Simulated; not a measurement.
# Mo3ScIn2Li2, a composed functional: a self-consistent calculation at fixed positions

Program: an electronic-structure code (development build), plane waves with its own PAW datasets. The cell is a crystal's, with a point defect. It was generated, and needn't be a real material.

## Input

Lengths are in Å, energies in eV and positions fractional. Keys for the starting density, mixing and convergence are left out.

```yaml
crystal:
  lattice:
    - [-6.284515, 3.49767, 3.224446]
    - [3.123631, 0.007117, 3.180077]
    - [3.113119, 3.421764, 0.017629]
  atoms:
    - { symbol: Mo, position: [0.112942, 0.38302, 0.360891] }
    - { symbol: Mo, position: [0.627651, 0.888004, 0.872604] }
    - { symbol: Mo, position: [0.36732, 0.128259, 0.152005] }
    - { symbol: Sc, position: [0.880525, 0.648312, 0.610419] }
    - { symbol: In, position: [0.239566, 0.753854, 0.741396] }
    - { symbol: In, position: [0.721749, 0.229922, 0.244474] }
    - { symbol: Li, position: [0.005988, 0.997154, 0.993681] }
    - { symbol: Li, position: [0.509943, 0.488246, 0.518681] }
kpoints:
  mp_grid: { grid: [3, 5, 5], shift: [0.5, 0.0, 0.0] }
magnetization:
  spin_polarized: false
scf:
  occupations: { method: fermi_dirac, width: 0.0191 }
  lower_state_search: "off"
hamiltonian:
  pseudopotentials: { kind: paw }
  xc: { exchange: r2scan, correlation: pbe }
basis:
  ecutwfc: 500
```

## Result

- Free energy: -28669.9799 eV per cell, -3583.7475 eV per atom (its zero depends on the PAW datasets)
- Energy extrapolated to zero smearing: -28669.9744 eV per cell
- Valence electrons: 85
- k-points at the start of the run: 38
- Spin: not polarised

Electrons near each atom are the smooth valence density's integral over a sphere (radii in Å: Mo 1.40, Sc 1.40, In 1.40, Li 1.40). The spheres may overlap, only waves up to 11 Å⁻¹ are summed, and the values aren't ionic charges.

| Atom | Electrons |
|---|---|
| Mo 1 | 12.47 |
| Mo 2 | 12.49 |
| Mo 3 | 12.42 |
| Sc 4 | 9.61 |
| In 5 | 11.84 |
| In 6 | 11.89 |
| Li 7 | 3.10 |
| Li 8 | 3.04 |

Long-wave Fourier components of the smooth valence density, as its integral over the cell times exp(-iG·r), in electrons:

| h k l | d, Å | Re | Im |
|---|---|---|---|
| 1 0 0 | 7.564 | -1.76 | -1.84 |
| 0 0 1 | 4.051 | 0.07 | -3.22 |
| 0 1 0 | 3.846 | 3.72 | -1.11 |
| 1 -1 -1 | 3.801 | 2.42 | 0.20 |
| 2 0 0 | 3.782 | -12.4 | -6.69 |
| 0 1 1 | 3.745 | -15.5 | 0.46 |
| 1 -1 0 | 3.735 | -14.0 | 0.27 |
| 1 0 -1 | 3.721 | -12.0 | 0.81 |
| 1 0 1 | 3.438 | -12.3 | 1.71 |
| 1 1 0 | 3.187 | -11.4 | 4.32 |
| 2 -1 -1 | 3.130 | -10.8 | -1.45 |
| 1 1 1 | 3.038 | 0.13 | 3.05 |
| 2 -1 0 | 3.006 | -1.61 | 1.68 |
| 2 0 -1 | 2.905 | -1.72 | -0.62 |

This state isn't known to be the ground state.
